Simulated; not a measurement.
# C2Os2O8, r2SCAN: a self-consistent calculation at fixed positions

Program: an electronic-structure code (development build), plane waves with its own PAW datasets. The cell is a known structure type with other elements put in, then strained and with its atoms displaced. It was generated, and needn't be a real material.

## Input

Lengths are in Å, energies in eV and positions fractional. Keys for the starting density, mixing and convergence are left out.

```yaml
crystal:
  lattice:
    - [4.669283, -0.026462, -0.064052]
    - [-0.031866, 5.480529, -0.012173]
    - [-0.081518, -0.010494, 4.743089]
  atoms:
    - { symbol: C, position: [0.006247, 0.154931, 0.225491] }
    - { symbol: C, position: [0.005259, 0.84, 0.726479] }
    - { symbol: Os, position: [0.476759, 0.326894, 0.76115] }
    - { symbol: Os, position: [0.51667, 0.695985, 0.271102] }
    - { symbol: O, position: [0.192938, 0.088575, 0.564811] }
    - { symbol: O, position: [0.76144, 0.102437, 0.916391] }
    - { symbol: O, position: [0.79369, 0.891793, 0.391133] }
    - { symbol: O, position: [0.213402, 0.878498, 0.112149] }
    - { symbol: O, position: [0.242979, 0.362014, 0.077705] }
    - { symbol: O, position: [0.751182, 0.381596, 0.405895] }
    - { symbol: O, position: [0.746509, 0.584661, 0.910271] }
    - { symbol: O, position: [0.281289, 0.611963, 0.599246] }
kpoints:
  mp_grid: { grid: [4, 4, 4], shift: [0.5, 0.5, 0.0] }
magnetization:
  spin_polarized: false
scf:
  occupations: { method: fermi_dirac }
  lower_state_search: "off"
hamiltonian:
  pseudopotentials: { kind: paw }
  xc: r2scan
basis:
  ecutwfc: 500
```

## Result

- Free energy: -27822.6284 eV per cell, -2318.5524 eV per atom (its zero depends on the PAW datasets)
- Energy extrapolated to zero smearing: -27822.5326 eV per cell
- Valence electrons: 88
- k-points at the start of the run: 32
- Spin: not polarised

Electrons near each atom are the smooth valence density's integral over a sphere (radii in Å: C 1.06, Os 1.40, O 0.95). The spheres may overlap, only waves up to 11 Å⁻¹ are summed, and the values aren't ionic charges.

| Atom | Electrons |
|---|---|
| C 1 | 3.19 |
| C 2 | 3.06 |
| Os 3 | 15.26 |
| Os 4 | 15.40 |
| O 5 | 5.58 |
| O 6 | 5.56 |
| O 7 | 5.73 |
| O 8 | 5.61 |
| O 9 | 5.66 |
| O 10 | 5.55 |
| O 11 | 5.59 |
| O 12 | 5.69 |

Long-wave Fourier components of the smooth valence density, as its integral over the cell times exp(-iG·r), in electrons:

| h k l | d, Å | Re | Im |
|---|---|---|---|
| 0 1 0 | 5.480 | -6.22 | 0.27 |
| 0 0 1 | 4.742 | -0.58 | -1.37 |
| 1 0 0 | 4.667 | -14.3 | -0.24 |
| 0 1 -1 | 3.594 | -15.4 | 0.00 |
| 0 1 1 | 3.577 | 13.7 | -6.83 |
| 1 -1 0 | 3.574 | 16.0 | 0.32 |
| 1 1 0 | 3.533 | 13.4 | -1.52 |
| 1 0 -1 | 3.379 | -2.23 | 1.91 |
| 1 0 1 | 3.276 | 2.30 | -0.78 |
| 1 -1 -1 | 2.883 | -16.0 | -2.09 |
| 1 1 -1 | 2.870 | 15.6 | 1.12 |
| 1 -1 1 | 2.826 | 14.2 | -0.37 |
| 1 1 1 | 2.798 | -20.4 | 4.12 |
| 0 2 0 | 2.740 | -5.91 | 2.52 |

This state isn't known to be the ground state.
